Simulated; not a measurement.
# RbF6IrSb2, revPBE: a self-consistent calculation at fixed positions

Program: an electronic-structure code (development build), plane waves with its own PAW datasets. The cell is a known structure type with other elements put in, at an estimated volume. It was generated, and needn't be a real material.

## Input

Lengths are in Å, energies in eV and positions fractional. Keys for the starting density, mixing and convergence are left out.

```yaml
crystal:
  lattice:
    - [0.0, 4.493547, 4.493547]
    - [4.493547, 0.0, 4.493547]
    - [4.493547, 4.493547, 0.0]
  atoms:
    - { symbol: Rb, position: [0.5, 0.5, 0.5] }
    - { symbol: F, position: [0.77, 0.23, 0.23] }
    - { symbol: F, position: [0.23, 0.77, 0.23] }
    - { symbol: F, position: [0.23, 0.77, 0.77] }
    - { symbol: F, position: [0.77, 0.23, 0.77] }
    - { symbol: F, position: [0.23, 0.23, 0.77] }
    - { symbol: F, position: [0.77, 0.77, 0.23] }
    - { symbol: Ir, position: [0.0, 0.0, 0.0] }
    - { symbol: Sb, position: [0.25, 0.25, 0.25] }
    - { symbol: Sb, position: [0.75, 0.75, 0.75] }
kpoints:
  mp_grid: { grid: [4, 4, 4], shift: [0.0, 0.0, 0.0] }
magnetization:
  spin_polarized: false
scf:
  occupations: { method: fermi_dirac }
  lower_state_search: "off"
hamiltonian:
  pseudopotentials: { kind: paw }
  xc: revpbe
basis:
  ecutwfc: 420
```

## Result

- Free energy: -33050.8584 eV per cell, -3305.0858 eV per atom (its zero depends on the PAW datasets)
- Energy extrapolated to zero smearing: -33050.7438 eV per cell
- Valence electrons: 98
- k-points at the start of the run: 8
- Spin: not polarised

Electrons near each atom are the smooth valence density's integral over a sphere (radii in Å: Rb 1.40, F 0.96, Ir 1.40, Sb 1.40). The spheres may overlap, only waves up to 11 Å⁻¹ are summed, and the values aren't ionic charges.

| Atom | Electrons |
|---|---|
| Rb 1 | 7.65 |
| F 2 | 6.66 |
| F 3 | 6.66 |
| F 4 | 6.66 |
| F 5 | 6.66 |
| F 6 | 6.66 |
| F 7 | 6.66 |
| Ir 8 | 15.89 |
| Sb 9 | 12.63 |
| Sb 10 | 12.63 |

Long-wave Fourier components of the smooth valence density, as its integral over the cell times exp(-iG·r), in electrons:

| h k l | d, Å | Re | Im |
|---|---|---|---|
| 0 0 1 | 5.189 | 11.9 | 0.00 |
| 0 1 0 | 5.189 | 11.9 | 0.00 |
| 1 0 0 | 5.189 | 11.9 | 0.00 |
| 1 1 1 | 5.189 | 11.9 | 0.00 |
| 0 1 1 | 4.494 | 9.60 | 0.00 |
| 1 0 1 | 4.494 | 9.60 | 0.00 |
| 1 1 0 | 4.494 | 9.60 | 0.00 |
| 0 1 -1 | 3.177 | 22.6 | 0.00 |
| 1 0 -1 | 3.177 | 22.6 | 0.00 |
| 1 1 2 | 3.177 | 22.6 | 0.00 |
| 1 -1 0 | 3.177 | 22.6 | 0.00 |
| 1 2 1 | 3.177 | 22.6 | 0.00 |
| 2 1 1 | 3.177 | 22.6 | 0.00 |
| 0 1 2 | 2.710 | 3.99 | 0.00 |

This state isn't known to be the ground state.
